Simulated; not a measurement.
# Mn2Rh2Ge2, a composed functional: a self-consistent calculation at fixed positions

Program: an electronic-structure code (development build), plane waves with its own PAW datasets. The cell is a known structure type with other elements put in, then strained and with its atoms displaced. It was generated, and needn't be a real material.

## Input

Lengths are in Å, energies in eV and positions fractional. Keys for the starting density, mixing and convergence are left out.

```yaml
crystal:
  lattice:
    - [3.97936, 0.047079, -0.010322]
    - [0.047079, 3.848581, 0.070197]
    - [-0.015647, 0.106408, 5.852708]
  atoms:
    - { symbol: Mn, position: [0.060771, 0.027359, 0.025307] }
    - { symbol: Mn, position: [0.484551, 0.481876, 0.9879] }
    - { symbol: Rh, position: [0.450006, 0.959894, 0.709262] }
    - { symbol: Rh, position: [0.019166, 0.464652, 0.261314] }
    - { symbol: Ge, position: [0.484164, 0.981094, 0.280173] }
    - { symbol: Ge, position: [0.005062, 0.511062, 0.701102] }
kpoints:
  mp_grid: { grid: [5, 5, 3], shift: [0.5, 0.0, 0.0] }
magnetization:
  spin_polarized: false
scf:
  occupations: { method: fermi_dirac, width: 0.0186 }
  lower_state_search: "off"
hamiltonian:
  pseudopotentials: { kind: paw }
  xc: { exchange: r2scan, correlation: pbe }
basis:
  ecutwfc: 500
```

## Result

- Free energy: -29238.7546 eV per cell, -4873.1258 eV per atom (its zero depends on the PAW datasets)
- Energy extrapolated to zero smearing: -29238.7503 eV per cell
- Valence electrons: 92
- k-points at the start of the run: 38
- Spin: not polarised

Electrons near each atom are the smooth valence density's integral over a sphere (radii in Å: Mn 1.40, Rh 1.40, Ge 1.40). The spheres may overlap, only waves up to 11 Å⁻¹ are summed, and the values aren't ionic charges.

| Atom | Electrons |
|---|---|
| Mn 1 | 15.19 |
| Mn 2 | 14.96 |
| Rh 3 | 16.41 |
| Rh 4 | 16.53 |
| Ge 5 | 13.30 |
| Ge 6 | 13.09 |

Long-wave Fourier components of the smooth valence density, as the integral over the cell of the density times exp(-iG·r), in electrons:

| h k l | d, Å | Re | Im |
|---|---|---|---|
| 0 0 1 | 5.850 | 15.8 | -1.91 |
| 1 0 0 | 3.978 | -0.26 | -12.7 |
| 0 1 0 | 3.846 | -0.22 | -0.96 |
| 1 0 -1 | 3.299 | -0.85 | 0.98 |
| 1 0 1 | 3.281 | 0.75 | -8.71 |
| 0 1 1 | 3.269 | -6.06 | -4.28 |
| 0 1 -1 | 3.161 | 3.84 | -3.72 |
| 0 0 2 | 2.925 | -16.3 | -7.34 |
| 1 1 0 | 2.799 | -18.6 | -10.8 |
| 1 -1 0 | 2.732 | -18.0 | 0.31 |
| 1 1 1 | 2.547 | 23.8 | -0.36 |
| 1 -1 -1 | 2.505 | 21.3 | -1.33 |
| 1 1 -1 | 2.503 | 23.1 | -2.66 |
| 1 -1 1 | 2.447 | 28.2 | -2.73 |

This state isn't known to be the ground state. Spin polarisation was switched off, and a magnetic state may lie much lower.
